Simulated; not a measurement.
# HgAs2O6, PBE: a self-consistent calculation at fixed positions

Program: an electronic-structure code (development build), plane waves with its own PAW datasets. The cell is strained, with displaced atoms. It was generated, and needn't be a real material.

## Input

Lengths are in Å, energies in eV and positions fractional. Keys for the starting density, mixing and convergence are left out.

```yaml
crystal:
  lattice:
    - [4.807673, -0.037523, 0.076296]
    - [-2.436332, 4.228701, -0.091537]
    - [0.078421, -0.063365, 5.0092]
  atoms:
    - { symbol: Hg, position: [0.030466, 0.013524, 0.017656] }
    - { symbol: As, position: [0.277676, 0.62288, 0.50535] }
    - { symbol: As, position: [0.694776, 0.348875, 0.514489] }
    - { symbol: O, position: [0.423984, 0.020318, 0.292557] }
    - { symbol: O, position: [0.000264, 0.353961, 0.313032] }
    - { symbol: O, position: [0.649485, 0.672906, 0.31204] }
    - { symbol: O, position: [0.978681, 0.611929, 0.715262] }
    - { symbol: O, position: [0.657746, 0.993293, 0.765408] }
    - { symbol: O, position: [0.43405, 0.450407, 0.741571] }
kpoints:
  mp_grid: { grid: [4, 4, 4], shift: [0.0, 0.0, 0.0] }
magnetization:
  spin_polarized: false
scf:
  occupations: { method: tetrahedron }
  lower_state_search: "off"
hamiltonian:
  pseudopotentials: { kind: paw }
  xc: pbe
basis:
  ecutwfc: 420
```

## Result

- Free energy: -26919.7205 eV per cell, -2991.0801 eV per atom (its zero depends on the PAW datasets)
- Valence electrons: 86
- k-points at the start of the run: 36
- Spin: not polarised

Electrons near each atom are the smooth valence density's integral over a sphere (radii in Å: Hg 1.40, As 1.40, O 0.95). The spheres may overlap, only waves up to 11 Å⁻¹ are summed, and the values aren't ionic charges.

| Atom | Electrons |
|---|---|
| Hg 1 | 18.51 |
| As 2 | 16.34 |
| As 3 | 16.37 |
| O 4 | 5.67 |
| O 5 | 6.02 |
| O 6 | 5.67 |
| O 7 | 5.98 |
| O 8 | 5.57 |
| O 9 | 5.71 |

Long-wave Fourier components of the smooth valence density, as the integral over the cell of the density times exp(-iG·r), in electrons:

| h k l | d, Å | Re | Im |
|---|---|---|---|
| 0 0 1 | 5.006 | -14.8 | 0.66 |
| 0 1 0 | 4.209 | -3.79 | -0.84 |
| 1 -1 0 | 4.200 | -1.01 | 1.51 |
| 1 0 0 | 4.147 | 4.01 | 1.40 |
| 1 -1 1 | 3.283 | 26.0 | -2.36 |
| 0 1 -1 | 3.262 | 30.1 | 4.77 |
| 1 0 1 | 3.217 | 15.3 | -4.42 |
| 0 1 1 | 3.183 | 26.8 | -5.77 |
| 1 0 -1 | 3.171 | 19.1 | -0.73 |
| 1 -1 -1 | 3.157 | 24.0 | -0.33 |
| 0 0 2 | 2.503 | 7.64 | 1.61 |
| 1 -2 0 | 2.439 | 16.7 | -3.69 |
| 1 1 0 | 2.407 | 14.6 | -0.22 |
| 2 -1 0 | 2.403 | 15.2 | -1.01 |

This state isn't known to be the ground state.
